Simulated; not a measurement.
# La2F6Mn2, PBE +U: a self-consistent calculation at fixed positions

Program: an electronic-structure code (development build), plane waves with its own PAW datasets. The cell is a known structure type with other elements put in, then strained and with its atoms displaced. It was generated, and needn't be a real material.

## Input

Lengths are in Å, energies in eV and positions fractional. Keys for the starting density, mixing and convergence are left out.

```yaml
crystal:
  lattice:
    - [2.892556, 1.870482, 4.617453]
    - [-2.99319, 1.836124, 4.692327]
    - [-0.080072, -3.297873, 4.50822]
  atoms:
    - { symbol: La, position: [0.746592, 0.745828, 0.756428] }
    - { symbol: La, position: [0.249811, 0.253156, 0.256157] }
    - { symbol: F, position: [0.809971, 0.691432, 0.248942] }
    - { symbol: F, position: [0.252155, 0.808409, 0.69838] }
    - { symbol: F, position: [0.695115, 0.245805, 0.814243] }
    - { symbol: F, position: [0.191231, 0.307914, 0.745974] }
    - { symbol: F, position: [0.746224, 0.19787, 0.305631] }
    - { symbol: F, position: [0.303834, 0.746772, 0.200188] }
    - { symbol: Mn, position: [0.99983, 0.006683, 0.002588], spin: 4.5 }
    - { symbol: Mn, position: [0.493607, 0.504929, 0.495438], spin: 4.5 }
kpoints:
  mp_grid: { grid: [4, 4, 4], shift: [0.5, 0.5, 0.5] }
magnetization:
  spin_polarized: true
scf:
  occupations: { method: fermi_dirac }
hamiltonian:
  pseudopotentials: { kind: paw }
  xc: pbe
  hubbard:
    sites: [{ species: Mn, l: d, u_eff: 1.9 }]
    projectors: all-electron-ortho-atomic
basis:
  ecutwfc: 420
```

## Result

- Free energy: -25150.4404 eV per cell, -2515.0440 eV per atom (its zero depends on the PAW datasets)
- Energy extrapolated to zero smearing: -25150.3118 eV per cell
- Valence electrons: 94
- k-points at the start of the run: 32
- Spin: collinear
- Total spin moment of the cell: about 6.8 μB

Electrons near each atom are the smooth valence density's integral over a sphere (radii in Å: La 1.40, F 0.96, Mn 1.40). The spheres may overlap, only waves up to 11 Å⁻¹ are summed, and the values aren't ionic charges. The spin moments are the program's own, from other spheres that don't overlap.

| Atom | Electrons | Spin moment, μB |
|---|---|---|
| La 1 | 8.27 | -0.43 |
| La 2 | 8.27 | -0.42 |
| F 3 | 6.72 | 0.04 |
| F 4 | 6.73 | 0.04 |
| F 5 | 6.74 | 0.04 |
| F 6 | 6.73 | 0.04 |
| F 7 | 6.74 | 0.04 |
| F 8 | 6.76 | 0.05 |
| Mn 9 | 14.57 | 3.73 |
| Mn 10 | 14.55 | 3.63 |

Long-wave Fourier components of the smooth valence density, as its integral over the cell times exp(-iG·r), in electrons:

| h k l | d, Å | Re | Im |
|---|---|---|---|
| 0 1 0 | 4.849 | -0.52 | -0.24 |
| 1 0 0 | 4.823 | -0.01 | -0.53 |
| 0 0 1 | 4.731 | 0.14 | -0.73 |
| 1 1 1 | 4.599 | 1.17 | -1.22 |
| 1 1 0 | 4.244 | 22.5 | -0.41 |
| 0 1 1 | 4.108 | 22.5 | 0.06 |
| 1 0 1 | 3.994 | 22.7 | 1.53 |
| 1 0 -1 | 2.979 | 16.9 | 1.14 |
| 0 1 -1 | 2.947 | 16.9 | -1.17 |
| 1 -1 0 | 2.942 | 16.2 | 1.14 |
| 1 2 1 | 2.924 | 18.8 | -0.76 |
| 2 1 1 | 2.872 | 18.3 | -0.07 |
| 1 1 2 | 2.791 | 17.5 | 0.82 |
| 1 2 0 | 2.555 | 13.6 | -0.63 |

This state isn't known to be the ground state.
